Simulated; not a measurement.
# HoH2, PBE: a self-consistent calculation at fixed positions

Program: an electronic-structure code (development build), plane waves with its own PAW datasets. The system is an isolated atom, molecule or cluster in a periodic box.

## Input

Lengths are in Å, energies in eV and positions fractional. Keys for the starting density, mixing and convergence are left out.

```yaml
crystal:
  lattice:
    - [14.757332, 0.0, 0.0]
    - [0.0, 14.757332, 0.0]
    - [0.0, 0.0, 14.757332]
  atoms:
    - { symbol: Ho, position: [0.5, 0.5, 0.5] }
    - { symbol: H, position: [0.5, 0.5, 0.652585417] }
    - { symbol: H, position: [0.5, 0.5, 0.347414583] }
kpoints:
  mp_grid: { grid: [1, 1, 1], shift: [0.0, 0.0, 0.0] }
magnetization:
  spin_polarized: false
scf:
  occupations: { method: fermi_dirac, width: 0.0635 }
  lower_state_search: "off"
hamiltonian:
  pseudopotentials: { kind: paw }
  xc: pbe
basis:
  ecutwfc: 420
```

## Result

- Free energy: -11345.7244 eV per cell, -3781.9081 eV per atom (its zero depends on the PAW datasets)
- Energy extrapolated to zero smearing: -11345.5086 eV per cell
- Valence electrons: 23
- k-points at the start of the run: 1
- Spin: not polarised

Electrons near each atom are the smooth valence density's integral over a sphere (radii in Å: Ho 1.40, H 0.66). The spheres may overlap, only waves up to 11 Å⁻¹ are summed, and the values aren't ionic charges.

| Atom | Electrons |
|---|---|
| Ho 1 | 18.87 |
| H 2 | 0.59 |
| H 3 | 0.59 |

Long-wave Fourier components of the smooth valence density, as its integral over the cell times exp(-iG·r), in electrons:

| h k l | d, Å | Re | Im |
|---|---|---|---|
| 0 0 1 | 14.757 | -21.2 | 0.00 |
| 0 1 0 | 14.757 | -22.6 | 0.00 |
| 1 0 0 | 14.757 | -22.6 | 0.00 |
| 0 1 1 | 10.435 | 20.9 | 0.00 |
| 0 1 -1 | 10.435 | 20.9 | 0.00 |
| 1 0 1 | 10.435 | 20.9 | 0.00 |
| 1 0 -1 | 10.435 | 20.9 | 0.00 |
| 1 1 0 | 10.435 | 22.1 | 0.00 |
| 1 -1 0 | 10.435 | 22.1 | 0.00 |
| 1 1 1 | 8.520 | -20.5 | 0.00 |
| 1 1 -1 | 8.520 | -20.5 | 0.00 |
| 1 -1 1 | 8.520 | -20.5 | 0.00 |
| 1 -1 -1 | 8.520 | -20.5 | 0.00 |
| 0 0 2 | 7.379 | 17.5 | 0.00 |

This state isn't known to be the ground state.
